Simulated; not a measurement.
# Br4Zr2, PBE: a self-consistent calculation at fixed positions

Program: an electronic-structure code (development build), plane waves with its own PAW datasets. The cell is a known structure type with other elements put in, at an estimated volume. It was generated, and needn't be a real material.

## Input

Lengths are in Å, energies in eV and positions fractional. Keys for the starting density, mixing and convergence are left out.

```yaml
crystal:
  lattice:
    - [0.0, 0.0, 5.706169]
    - [5.732935, 0.0, 0.0]
    - [2.866467, 5.355646, -2.853085]
  atoms:
    - { symbol: Br, position: [0.11501, 0.09919, 0.23002] }
    - { symbol: Br, position: [0.88499, 0.90081, 0.76998] }
    - { symbol: Br, position: [0.38499, 0.32921, 0.76998] }
    - { symbol: Br, position: [0.61501, 0.67079, 0.23002] }
    - { symbol: Zr, position: [0.25, 0.0, 0.0] }
    - { symbol: Zr, position: [0.75, 0.0, 0.0] }
kpoints:
  mp_grid: { grid: [4, 4, 4], shift: [0.0, 0.0, 0.0] }
magnetization:
  spin_polarized: false
scf:
  occupations: { method: fermi_dirac }
  lower_state_search: "off"
hamiltonian:
  pseudopotentials: { kind: paw }
  xc: pbe
basis:
  ecutwfc: 420
```

## Result

- Free energy: -19497.3886 eV per cell, -3249.5648 eV per atom (its zero depends on the PAW datasets)
- Energy extrapolated to zero smearing: -19497.3198 eV per cell
- Valence electrons: 52
- k-points at the start of the run: 18
- Spin: not polarised

Electrons near each atom are the smooth valence density's integral over a sphere (radii in Å: Br 1.40, Zr 1.40). The spheres may overlap, only waves up to 11 Å⁻¹ are summed, and the values aren't ionic charges.

| Atom | Electrons |
|---|---|
| Br 1 | 6.63 |
| Br 2 | 6.63 |
| Br 3 | 6.63 |
| Br 4 | 6.63 |
| Zr 5 | 11.34 |
| Zr 6 | 11.34 |

Long-wave Fourier components of the smooth valence density, as its integral over the cell times exp(-iG·r), in electrons:

| h k l | d, Å | Re | Im |
|---|---|---|---|
| 0 0 1 | 5.356 | 21.5 | 0.00 |
| 0 1 1 | 5.054 | 21.8 | 0.00 |
| 0 1 0 | 5.054 | 21.8 | 0.00 |
| 1 1 1 | 3.227 | -12.6 | 0.00 |
| 1 -1 -2 | 3.227 | -12.6 | 0.00 |
| 1 1 -1 | 3.227 | 12.6 | 0.00 |
| 1 -1 0 | 3.227 | 12.6 | 0.00 |
| 0 1 2 | 3.031 | 11.0 | 0.00 |
| 0 1 -1 | 3.031 | 11.0 | 0.00 |
| 0 2 1 | 2.866 | 2.27 | 0.00 |
| 2 0 -1 | 2.853 | -1.02 | 0.00 |
| 0 0 2 | 2.678 | 1.98 | 0.00 |
| 0 2 2 | 2.527 | 8.97 | 0.00 |
| 0 2 0 | 2.527 | 8.97 | 0.00 |

This state isn't known to be the ground state.
